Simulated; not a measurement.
# NaI, a composed functional: a self-consistent calculation at fixed positions

Program: an electronic-structure code (development build), plane waves with its own PAW datasets. The cell matches entry 9008681 of the Crystallography Open Database, at 1.027 times its volume per atom.

## Input

Lengths are in Å, energies in eV and positions fractional. Keys for the starting density, mixing and convergence are left out.

```yaml
crystal:
  lattice:
    - [0.0, 3.264928, 3.264928]
    - [3.264928, 0.0, 3.264928]
    - [3.264928, 3.264928, 0.0]
  atoms:
    - { symbol: Na, position: [0.0, 0.0, 0.0] }
    - { symbol: I, position: [0.5, 0.5, 0.5] }
kpoints:
  mp_grid: { grid: [3, 3, 3], shift: [0, 0, 0] }
magnetization:
  spin_polarized: false
scf:
  occupations: { method: fermi_dirac, width: 0.0415 }
hamiltonian:
  pseudopotentials: { kind: paw }
  xc: { preset: r2scan0, exx: 0.174 }
basis:
  ecutwfc: 500
```

## Result

The hybrid ran on the mesh above. Its free energy and density were then corrected to a 5×5×5 mesh, by adding the change that an r2SCAN run showed between the two meshes.

- Free energy: -9019.5626 eV per cell, -4509.7813 eV per atom (its zero depends on the PAW datasets)
- Valence electrons: 26
- k-points at the start of the run: 4
- Spin: not polarised

Electrons near each atom are the smooth valence density's integral over a sphere (radii in Å: Na 1.40, I 1.40). The spheres may overlap, only waves up to 11 Å⁻¹ are summed, and the values aren't ionic charges.

| Atom | Electrons |
|---|---|
| Na 1 | 8.15 |
| I 2 | 15.17 |

Long-wave Fourier components of the smooth valence density, as its integral over the cell times exp(-iG·r), in electrons:

| h k l | d, Å | Re | Im |
|---|---|---|---|
| 0 0 1 | 3.770 | -4.88 | 0.00 |
| 0 1 0 | 3.770 | -4.88 | 0.00 |
| 1 0 0 | 3.770 | -4.88 | 0.00 |
| 1 1 1 | 3.770 | -4.88 | 0.00 |
| 0 1 1 | 3.265 | 17.7 | 0.00 |
| 1 0 1 | 3.265 | 17.7 | 0.00 |
| 1 1 0 | 3.265 | 17.7 | 0.00 |
| 0 1 -1 | 2.309 | 13.6 | 0.00 |
| 1 0 -1 | 2.309 | 13.6 | 0.00 |
| 1 1 2 | 2.309 | 13.6 | 0.00 |
| 1 2 1 | 2.309 | 13.6 | 0.00 |
| 1 -1 0 | 2.309 | 13.6 | 0.00 |
| 2 1 1 | 2.309 | 13.6 | 0.00 |
| 0 1 2 | 1.969 | -0.99 | 0.00 |

This state isn't known to be the ground state.
